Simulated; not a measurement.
# TiNaS2, PBEsol: a self-consistent calculation at fixed positions

Program: an electronic-structure code (development build), plane waves with its own PAW datasets. The cell matches entry 1538532 of the Crystallography Open Database, at 1.021 times its volume per atom.

## Input

Lengths are in Å, energies in eV and positions fractional. Keys for the starting density, mixing and convergence are left out.

```yaml
crystal:
  lattice:
    - [1.746777, 3.025505, 0.0]
    - [-1.746777, 3.025505, 0.0]
    - [-1.746777, 1.008498, 6.908557]
  atoms:
    - { symbol: Ti, position: [0.0, 0.0, 0.0] }
    - { symbol: Na, position: [0.5, 0.0, 0.5] }
    - { symbol: S, position: [0.274, 0.452, 0.822] }
    - { symbol: S, position: [0.726, 0.548, 0.178] }
kpoints:
  mp_grid: { grid: [6, 6, 3], shift: [0.0, 0.0, 0.5] }
magnetization:
  spin_polarized: false
scf:
  occupations: { method: fermi_dirac }
  lower_state_search: "off"
hamiltonian:
  pseudopotentials: { kind: paw }
  xc: pbesol
basis:
  ecutwfc: 420
```

## Result

- Free energy: -5724.7092 eV per cell, -1431.1773 eV per atom (its zero depends on the PAW datasets)
- Energy extrapolated to zero smearing: -5724.6640 eV per cell
- Valence electrons: 33
- k-points at the start of the run: 34
- Spin: not polarised

Electrons near each atom are the smooth valence density's integral over a sphere (radii in Å: Ti 1.40, Na 1.40, S 1.32). The spheres may overlap, only waves up to 11 Å⁻¹ are summed, and the values aren't ionic charges.

| Atom | Electrons |
|---|---|
| Ti 1 | 11.39 |
| Na 2 | 8.23 |
| S 3 | 5.54 |
| S 4 | 5.54 |

Long-wave Fourier components of the smooth valence density, as its integral over the cell times exp(-iG·r), in electrons:

| h k l | d, Å | Re | Im |
|---|---|---|---|
| 0 0 1 | 6.909 | 6.99 | 0.00 |
| 0 0 2 | 3.454 | 10.9 | 0.00 |
| 1 1 0 | 2.994 | -0.15 | 0.00 |
| 0 1 1 | 2.994 | -0.15 | 0.00 |
| 1 0 0 | 2.994 | -0.15 | 0.00 |
| 1 1 1 | 2.904 | 8.86 | 0.00 |
| 0 1 0 | 2.904 | 8.86 | 0.00 |
| 1 0 -1 | 2.904 | 8.86 | 0.00 |
| 1 1 -1 | 2.613 | 16.0 | 0.00 |
| 0 1 2 | 2.613 | 16.0 | 0.00 |
| 1 0 1 | 2.613 | 16.0 | 0.00 |
| 0 1 -1 | 2.444 | -2.31 | 0.00 |
| 1 1 2 | 2.444 | -2.31 | 0.00 |
| 1 0 -2 | 2.444 | -2.31 | 0.00 |

This state isn't known to be the ground state.
